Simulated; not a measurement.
# KZn4P2, r2SCAN: a self-consistent calculation at fixed positions

Program: an electronic-structure code (development build), plane waves with its own PAW datasets. The cell is a crystal's, with a point defect. It was generated, and needn't be a real material.

## Input

Lengths are in Å, energies in eV and positions fractional. Keys for the starting density, mixing and convergence are left out.

```yaml
crystal:
  lattice:
    - [4.126293, -0.005924, -0.052455]
    - [-2.068277, 3.601956, 0.054106]
    - [-0.144328, -2.308651, 11.761009]
  atoms:
    - { symbol: K, position: [0.482337, 0.966813, 0.502484] }
    - { symbol: Zn, position: [0.169031, 0.549554, 0.927235] }
    - { symbol: Zn, position: [0.747895, 0.48258, 0.084282] }
    - { symbol: Zn, position: [0.038961, 0.170287, 0.241805] }
    - { symbol: Zn, position: [0.948721, 0.881621, 0.748576] }
    - { symbol: P, position: [0.251259, 0.448003, 0.714618] }
    - { symbol: P, position: [0.726602, 0.563685, 0.309084] }
kpoints:
  mp_grid: { grid: [5, 5, 2], shift: [0.0, 0.0, 0.0] }
magnetization:
  spin_polarized: false
scf:
  occupations: { method: fermi_dirac }
  lower_state_search: "off"
hamiltonian:
  pseudopotentials: { kind: paw }
  xc: r2scan
total_charge: 2
basis:
  ecutwfc: 500
```

## Result

- Free energy: -16373.2174 eV per cell, -2339.0311 eV per atom (its zero depends on the PAW datasets)
- Energy extrapolated to zero smearing: -16373.1761 eV per cell
- Valence electrons: 65
- k-points at the start of the run: 26
- Spin: not polarised

Electrons near each atom are the smooth valence density's integral over a sphere (radii in Å: K 1.40, Zn 1.40, P 1.39). The spheres may overlap, only waves up to 11 Å⁻¹ are summed, and the values aren't ionic charges.

| Atom | Electrons |
|---|---|
| K 1 | 7.78 |
| Zn 2 | 10.83 |
| Zn 3 | 10.81 |
| Zn 4 | 10.98 |
| Zn 5 | 11.20 |
| P 6 | 4.36 |
| P 7 | 4.15 |

Long-wave Fourier components of the smooth valence density, as its integral over the cell times exp(-iG·r), in electrons:

| h k l | d, Å | Re | Im |
|---|---|---|---|
| 0 0 1 | 11.776 | 9.67 | -0.38 |
| 0 0 2 | 5.888 | -8.57 | -1.41 |
| 0 0 3 | 3.925 | -1.44 | -0.94 |
| 1 -1 0 | 3.575 | 3.09 | 0.89 |
| 0 1 -1 | 3.575 | -5.78 | -3.17 |
| 1 0 0 | 3.552 | 15.7 | 1.15 |
| 0 1 0 | 3.537 | -5.51 | 1.33 |
| 1 0 -1 | 3.514 | 2.72 | -1.09 |
| 1 -1 1 | 3.491 | -2.41 | -3.02 |
| 1 -1 -1 | 3.355 | -0.69 | -1.44 |
| 0 1 -2 | 3.315 | -7.15 | 4.27 |
| 1 0 1 | 3.298 | 16.7 | 2.88 |
| 0 1 1 | 3.227 | -32.8 | 2.79 |
| 1 0 -2 | 3.208 | -30.2 | -3.59 |

This state isn't known to be the ground state.
